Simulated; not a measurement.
# Mg3Sb2BeCl4Tl2, a composed functional: a self-consistent calculation at fixed positions

Program: an electronic-structure code (development build), plane waves with its own PAW datasets. The cell is a stack of two films. It was generated, and needn't be a real material.

## Input

Lengths are in Å, energies in eV and positions fractional. Keys for the starting density, mixing and convergence are left out.

```yaml
crystal:
  lattice:
    - [7.163217, 0.000856, -0.039744]
    - [0.000897, 7.511039, 0.016859]
    - [-0.040591, 0.016424, 7.339717]
  atoms:
    - { symbol: Mg, position: [0.131779, 0.294302, 0.127885] }
    - { symbol: Mg, position: [0.852396, 0.625807, 0.169738] }
    - { symbol: Sb, position: [0.723273, 0.274944, 0.133599] }
    - { symbol: Sb, position: [0.255725, 0.633025, 0.175022] }
    - { symbol: Mg, position: [0.470914, 0.959116, 0.140866] }
    - { symbol: Be, position: [0.672085, 0.668923, 0.543567] }
    - { symbol: Cl, position: [0.936933, 0.865707, 0.564665] }
    - { symbol: Cl, position: [0.470346, 0.882599, 0.500168] }
    - { symbol: Cl, position: [0.469446, 0.38078, 0.554839] }
    - { symbol: Cl, position: [0.96013, 0.394819, 0.530177] }
    - { symbol: Tl, position: [0.689312, 0.133059, 0.831828] }
    - { symbol: Tl, position: [0.188048, 0.615336, 0.812964] }
kpoints:
  mp_grid: { grid: [3, 3, 3], shift: [0.5, 0.5, 0.5] }
magnetization:
  spin_polarized: false
scf:
  occupations: { method: fermi_dirac }
  lower_state_search: "off"
hamiltonian:
  pseudopotentials: { kind: paw }
  xc: { exchange: { slater: 0.65, rpbe: 0.35 }, correlation: pbe }
basis:
  ecutwfc: 420
```

## Result

- Free energy: -45071.9988 eV per cell, -3755.9999 eV per atom (its zero depends on the PAW datasets)
- Energy extrapolated to zero smearing: -45071.8957 eV per cell
- Valence electrons: 116
- k-points at the start of the run: 14
- Spin: not polarised

Electrons near each atom are the smooth valence density's integral over a sphere (radii in Å: Mg 1.40, Sb 1.40, Be 1.31, Cl 1.28, Tl 1.40). The spheres may overlap, only waves up to 11 Å⁻¹ are summed, and the values aren't ionic charges.

| Atom | Electrons |
|---|---|
| Mg 1 | 8.77 |
| Mg 2 | 8.77 |
| Sb 3 | 13.20 |
| Sb 4 | 13.12 |
| Mg 5 | 8.75 |
| Be 6 | 1.22 |
| Cl 7 | 6.07 |
| Cl 8 | 6.14 |
| Cl 9 | 6.05 |
| Cl 10 | 6.05 |
| Tl 11 | 11.31 |
| Tl 12 | 11.20 |

Long-wave Fourier components of the smooth valence density, as its integral over the cell times exp(-iG·r), in electrons:

| h k l | d, Å | Re | Im |
|---|---|---|---|
| 0 1 0 | 7.511 | -13.7 | -2.22 |
| 0 0 1 | 7.339 | 16.1 | -17.1 |
| 1 0 0 | 7.163 | -1.05 | 1.71 |
| 0 1 1 | 5.261 | -2.12 | -0.60 |
| 0 1 -1 | 5.238 | -3.35 | -15.5 |
| 1 1 0 | 5.184 | 3.68 | 18.4 |
| 1 -1 0 | 5.183 | -41.0 | 11.9 |
| 1 0 -1 | 5.155 | 2.37 | -1.81 |
| 1 0 1 | 5.098 | -1.94 | 0.32 |
| 1 -1 -1 | 4.256 | -17.6 | 0.73 |
| 1 1 -1 | 4.244 | 20.5 | -2.93 |
| 1 1 1 | 4.225 | -13.7 | 14.7 |
| 1 -1 1 | 4.212 | -22.3 | 10.1 |
| 0 2 0 | 3.756 | -9.49 | -6.25 |

This state isn't known to be the ground state.
